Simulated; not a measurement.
# Mg4Pt2Re2, r2SCAN: a self-consistent calculation at fixed positions

Program: an electronic-structure code (development build), plane waves with its own PAW datasets. The cell is a known structure type with other elements put in, at an estimated volume. It was generated, and needn't be a real material.

## Input

Lengths are in Å, energies in eV and positions fractional. Keys for the starting density, mixing and convergence are left out.

```yaml
crystal:
  lattice:
    - [2.087401, 3.615482, 0.0]
    - [-2.087401, 3.615482, 0.0]
    - [0.0, 0.0, 8.382969]
  atoms:
    - { symbol: Mg, position: [0.33333, 0.33334, 0.5782] }
    - { symbol: Mg, position: [0.66666, 0.66667, 0.0782] }
    - { symbol: Mg, position: [0.33333, 0.33334, 0.9218] }
    - { symbol: Mg, position: [0.66667, 0.66667, 0.4218] }
    - { symbol: Pt, position: [0.33333, 0.33334, 0.25] }
    - { symbol: Pt, position: [0.66666, 0.66667, 0.75] }
    - { symbol: Re, position: [0.0, 0.0, 0.25] }
    - { symbol: Re, position: [0.0, 0.0, 0.75] }
kpoints:
  mp_grid: { grid: [5, 5, 2], shift: [0.0, 0.0, 0.5] }
magnetization:
  spin_polarized: false
scf:
  occupations: { method: fermi_dirac, width: 0.0848 }
  lower_state_search: "off"
hamiltonian:
  pseudopotentials: { kind: paw }
  xc: r2scan
basis:
  ecutwfc: 500
```

## Result

- Free energy: -54538.5556 eV per cell, -6817.3194 eV per atom (its zero depends on the PAW datasets)
- Energy extrapolated to zero smearing: -54538.4726 eV per cell
- Valence electrons: 106
- k-points at the start of the run: 5
- Spin: not polarised

Electrons near each atom are the smooth valence density's integral over a sphere (radii in Å: Mg 1.40, Pt 1.40, Re 1.40). The spheres may overlap, only waves up to 11 Å⁻¹ are summed, and the values aren't ionic charges.

| Atom | Electrons |
|---|---|
| Mg 1 | 9.30 |
| Mg 2 | 9.30 |
| Mg 3 | 9.30 |
| Mg 4 | 9.30 |
| Pt 5 | 17.63 |
| Pt 6 | 17.63 |
| Re 7 | 14.00 |
| Re 8 | 14.00 |

Long-wave Fourier components of the smooth valence density, as its integral over the cell times exp(-iG·r), in electrons:

| h k l | d, Å | Re | Im |
|---|---|---|---|
| 0 0 2 | 4.191 | -31.4 | 0.00 |
| 0 1 0 | 3.615 | -8.25 | 0.00 |
| 1 0 0 | 3.615 | -8.25 | 0.00 |
| 1 1 0 | 3.615 | -8.25 | 0.00 |
| 0 1 1 | 3.320 | -8.30 | 0.00 |
| 0 1 -1 | 3.320 | 8.30 | 0.00 |
| 1 0 1 | 3.320 | -8.30 | 0.00 |
| 1 0 -1 | 3.320 | 8.30 | 0.00 |
| 1 1 1 | 3.320 | 8.30 | 0.00 |
| 1 1 -1 | 3.320 | -8.30 | 0.00 |
| 0 1 2 | 2.738 | -12.3 | 0.00 |
| 0 1 -2 | 2.738 | -12.3 | 0.00 |
| 1 0 2 | 2.738 | -12.3 | 0.00 |
| 1 0 -2 | 2.738 | -12.3 | 0.00 |

This state isn't known to be the ground state.
